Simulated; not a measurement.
# Cu4Zn2Sn2S8, PBEsol: a self-consistent calculation at fixed positions

Program: an electronic-structure code (development build), plane waves with its own PAW datasets. The cell is a slab in vacuum. It was generated, and needn't be a real material.

## Input

Lengths are in Å, energies in eV and positions fractional. Keys for the starting density, mixing and convergence are left out.

```yaml
crystal:
  lattice:
    - [5.517602, 0.0, 0.0]
    - [2.68196, 6.204503, 0.0]
    - [0.0, 0.0, 26.61923128]
  atoms:
    - { symbol: Cu, position: [0.94526, 0.094698, 0.34590656] }
    - { symbol: Cu, position: [0.744962, 0.507039, 0.53358137] }
    - { symbol: Cu, position: [0.077932, 0.876655, 0.48738566] }
    - { symbol: Cu, position: [0.846527, 0.266948, 0.68068199] }
    - { symbol: Zn, position: [0.685645, 0.660031, 0.3929275] }
    - { symbol: Zn, position: [0.46142, 0.094584, 0.58677561] }
    - { symbol: Sn, position: [0.377355, 0.279014, 0.43449588] }
    - { symbol: Sn, position: [0.1442, 0.667681, 0.6326187] }
    - { symbol: S, position: [0.777116, 0.998834, 0.4102516] }
    - { symbol: S, position: [0.556313, 0.403492, 0.61011875] }
    - { symbol: S, position: [0.083498, 0.362099, 0.3700382] }
    - { symbol: S, position: [0.848318, 0.785861, 0.55247023] }
    - { symbol: S, position: [0.338313, 0.769991, 0.31931801] }
    - { symbol: S, position: [0.126061, 0.180657, 0.51237926] }
    - { symbol: S, position: [0.484778, 0.584254, 0.4707668] }
    - { symbol: S, position: [0.284157, 0.007517, 0.65027257] }
kpoints:
  mp_grid: { grid: [4, 3, 1], shift: [0.0, 0.5, 0.0] }
magnetization:
  spin_polarized: false
scf:
  occupations: { method: cold, width: 0.0377 }
  lower_state_search: "off"
hamiltonian:
  pseudopotentials: { kind: paw }
  xc: pbesol
efield:
  axis: 3
  dipole_correction: true
  amplitude: -0.262
basis:
  ecutwfc: 420
```

## Result

- Free energy: -51895.7105 eV per cell, -3243.4819 eV per atom (its zero depends on the PAW datasets)
- Energy extrapolated to zero smearing: -51895.7097 eV per cell
- Valence electrons: 176
- k-points at the start of the run: 7
- Spin: not polarised

Electrons near each atom are the smooth valence density's integral over a sphere (radii in Å: Cu 1.40, Zn 1.40, Sn 1.40, S 1.32). The spheres may overlap, only waves up to 11 Å⁻¹ are summed, and the values aren't ionic charges.

| Atom | Electrons |
|---|---|
| Cu 1 | 18.45 |
| Cu 2 | 18.74 |
| Cu 3 | 18.50 |
| Cu 4 | 18.09 |
| Zn 5 | 11.05 |
| Zn 6 | 11.34 |
| Sn 7 | 12.36 |
| Sn 8 | 12.18 |
| S 9 | 5.41 |
| S 10 | 5.38 |
| S 11 | 5.38 |
| S 12 | 5.33 |
| S 13 | 4.97 |
| S 14 | 5.24 |
| S 15 | 5.40 |
| S 16 | 5.30 |

Long-wave Fourier components of the smooth valence density, as its integral over the cell times exp(-iG·r), in electrons:

| h k l | d, Å | Re | Im |
|---|---|---|---|
| 0 0 1 | 26.619 | -135 | 4.58 |
| 0 0 2 | 13.310 | 45.9 | -2.35 |
| 0 0 3 | 8.873 | 19.7 | -3.85 |
| 0 0 4 | 6.655 | -24.6 | 4.59 |
| 0 1 0 | 6.205 | 5.09 | -11.4 |
| 0 1 1 | 6.043 | 7.00 | -9.78 |
| 0 1 -1 | 6.043 | -9.06 | 13.6 |
| 0 1 2 | 5.623 | -10.0 | 29.4 |
| 0 1 -2 | 5.623 | -3.98 | 2.84 |
| 0 0 5 | 5.324 | -8.97 | 3.80 |
| 0 1 3 | 5.085 | 1.27 | -28.0 |
| 0 1 -3 | 5.085 | 19.9 | -18.4 |
| 1 0 0 | 5.065 | 23.5 | 14.6 |
| 1 1 0 | 5.018 | 30.6 | -19.1 |

This state isn't known to be the ground state.
